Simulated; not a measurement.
# Hg2Pr2Cs2Se6, PBE: a self-consistent calculation at fixed positions

Program: an electronic-structure code (development build), plane waves with its own PAW datasets. The cell is a slab in vacuum. It was generated, and needn't be a real material.

## Input

Lengths are in Å, energies in eV and positions fractional. Keys for the starting density, mixing and convergence are left out.

```yaml
crystal:
  lattice:
    - [8.131232, 0.0, 0.0]
    - [-0.189826, 11.222216, 0.0]
    - [0.0, 0.0, 12.125192]
  atoms:
    - { symbol: Hg, position: [0.132, 0.75137, 0.100982] }
    - { symbol: Hg, position: [0.954375, 0.254304, 0.132575] }
    - { symbol: Pr, position: [0.12817, 0.006889, 0.291476] }
    - { symbol: Pr, position: [0.126068, 0.500165, 0.293414] }
    - { symbol: Cs, position: [0.600217, 0.75525, 0.202278] }
    - { symbol: Cs, position: [0.500192, 0.248666, 0.035896] }
    - { symbol: Se, position: [0.282425, 0.956831, 0.076861] }
    - { symbol: Se, position: [0.81721, 0.453463, 0.156978] }
    - { symbol: Se, position: [0.815722, 0.050115, 0.160495] }
    - { symbol: Se, position: [0.276732, 0.55266, 0.079367] }
    - { symbol: Se, position: [0.009906, 0.756617, 0.309629] }
    - { symbol: Se, position: [0.227151, 0.257107, 0.267198] }
kpoints:
  mp_grid: { grid: [3, 2, 1], shift: [0.5, 0.5, 0.0] }
magnetization:
  spin_polarized: false
scf:
  occupations: { method: fermi_dirac }
  lower_state_search: "off"
hamiltonian:
  pseudopotentials: { kind: paw }
  xc: pbe
basis:
  ecutwfc: 420
```

## Result

- Free energy: -85660.6702 eV per cell, -7138.3892 eV per atom (its zero depends on the PAW datasets)
- Energy extrapolated to zero smearing: -85660.1108 eV per cell
- Valence electrons: 180
- k-points at the start of the run: 3
- Spin: not polarised

Electrons near each atom are the smooth valence density's integral over a sphere (radii in Å: Hg 1.40, Pr 1.40, Cs 1.40, Se 1.40). The spheres may overlap, only waves up to 11 Å⁻¹ are summed, and the values aren't ionic charges.

| Atom | Electrons |
|---|---|
| Hg 1 | 18.59 |
| Hg 2 | 18.61 |
| Pr 3 | 10.35 |
| Pr 4 | 10.36 |
| Cs 5 | 6.68 |
| Cs 6 | 6.69 |
| Se 7 | 14.93 |
| Se 8 | 14.94 |
| Se 9 | 14.93 |
| Se 10 | 14.95 |
| Se 11 | 15.00 |
| Se 12 | 15.03 |

Long-wave Fourier components of the smooth valence density, as its integral over the cell times exp(-iG·r), in electrons:

| h k l | d, Å | Re | Im |
|---|---|---|---|
| 0 0 1 | 12.125 | 70.2 | -130 |
| 0 1 0 | 11.222 | 0.11 | -0.54 |
| 0 1 1 | 8.236 | -2.33 | -3.24 |
| 0 1 -1 | 8.236 | 2.19 | -3.38 |
| 1 0 0 | 8.130 | 56.6 | -37.9 |
| 1 0 1 | 6.753 | -15.8 | -62.0 |
| 1 0 -1 | 6.753 | 26.3 | 39.2 |
| 1 -1 0 | 6.637 | -17.9 | -3.25 |
| 1 1 0 | 6.532 | 16.1 | 3.65 |
| 0 0 2 | 6.063 | -34.3 | -68.4 |
| 1 -1 1 | 5.822 | -24.6 | 9.67 |
| 1 -1 -1 | 5.822 | -28.7 | -0.24 |
| 1 1 1 | 5.750 | 23.7 | -10.5 |
| 1 1 -1 | 5.750 | 25.0 | -1.95 |

This state isn't known to be the ground state.
